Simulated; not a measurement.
# In2S2, PBEsol: a self-consistent calculation at fixed positions

Program: an electronic-structure code (development build), plane waves with its own PAW datasets. The cell is a known structure type with other elements put in, at an estimated volume. It was generated, and needn't be a real material.

## Input

Lengths are in Å, energies in eV and positions fractional. Keys for the starting density, mixing and convergence are left out.

```yaml
crystal:
  lattice:
    - [3.93054, 0.0, 0.0]
    - [-1.96527, 3.40395, 0.0]
    - [0.0, 0.0, 6.333587]
  atoms:
    - { symbol: In, position: [0.33333, 0.66667, 0.0] }
    - { symbol: In, position: [0.66666, 0.33333, 0.5] }
    - { symbol: S, position: [0.33333, 0.66667, 0.385] }
    - { symbol: S, position: [0.66666, 0.33333, 0.885] }
kpoints:
  mp_grid: { grid: [5, 5, 3], shift: [0.0, 0.0, 0.5] }
magnetization:
  spin_polarized: false
scf:
  occupations: { method: cold, width: 0.2095 }
  lower_state_search: "off"
hamiltonian:
  pseudopotentials: { kind: paw }
  xc: pbesol
basis:
  ecutwfc: 420
```

## Result

- Free energy: -12819.6171 eV per cell, -3204.9043 eV per atom (its zero depends on the PAW datasets)
- Energy extrapolated to zero smearing: -12819.6156 eV per cell
- Valence electrons: 38
- k-points at the start of the run: 10
- Spin: not polarised

Electrons near each atom are the smooth valence density's integral over a sphere (radii in Å: In 1.40, S 1.32). The spheres may overlap, only waves up to 11 Å⁻¹ are summed, and the values aren't ionic charges.

| Atom | Electrons |
|---|---|
| In 1 | 11.81 |
| In 2 | 11.81 |
| S 3 | 5.59 |
| S 4 | 5.59 |

Long-wave Fourier components of the smooth valence density, as the integral over the cell of the density times exp(-iG·r), in electrons:

| h k l | d, Å | Re | Im |
|---|---|---|---|
| 1 0 0 | 3.404 | -11.5 | 0.00 |
| 1 -1 0 | 3.404 | -11.5 | 0.00 |
| 0 1 0 | 3.404 | -11.5 | 0.00 |
| 0 0 2 | 3.167 | 16.5 | 5.76 |
| 0 1 1 | 2.998 | 2.98 | 9.65 |
| 0 1 -1 | 2.998 | -2.98 | 9.65 |
| 1 0 1 | 2.998 | -2.98 | -9.65 |
| 1 0 -1 | 2.998 | 2.98 | -9.65 |
| 1 -1 1 | 2.998 | 2.98 | 9.65 |
| 1 -1 -1 | 2.998 | -2.98 | 9.65 |
| 1 0 2 | 2.319 | -5.99 | -1.43 |
| 1 0 -2 | 2.319 | -5.99 | 1.43 |
| 1 -1 2 | 2.319 | -5.99 | -1.43 |
| 1 -1 -2 | 2.319 | -5.99 | 1.43 |

This state isn't known to be the ground state.
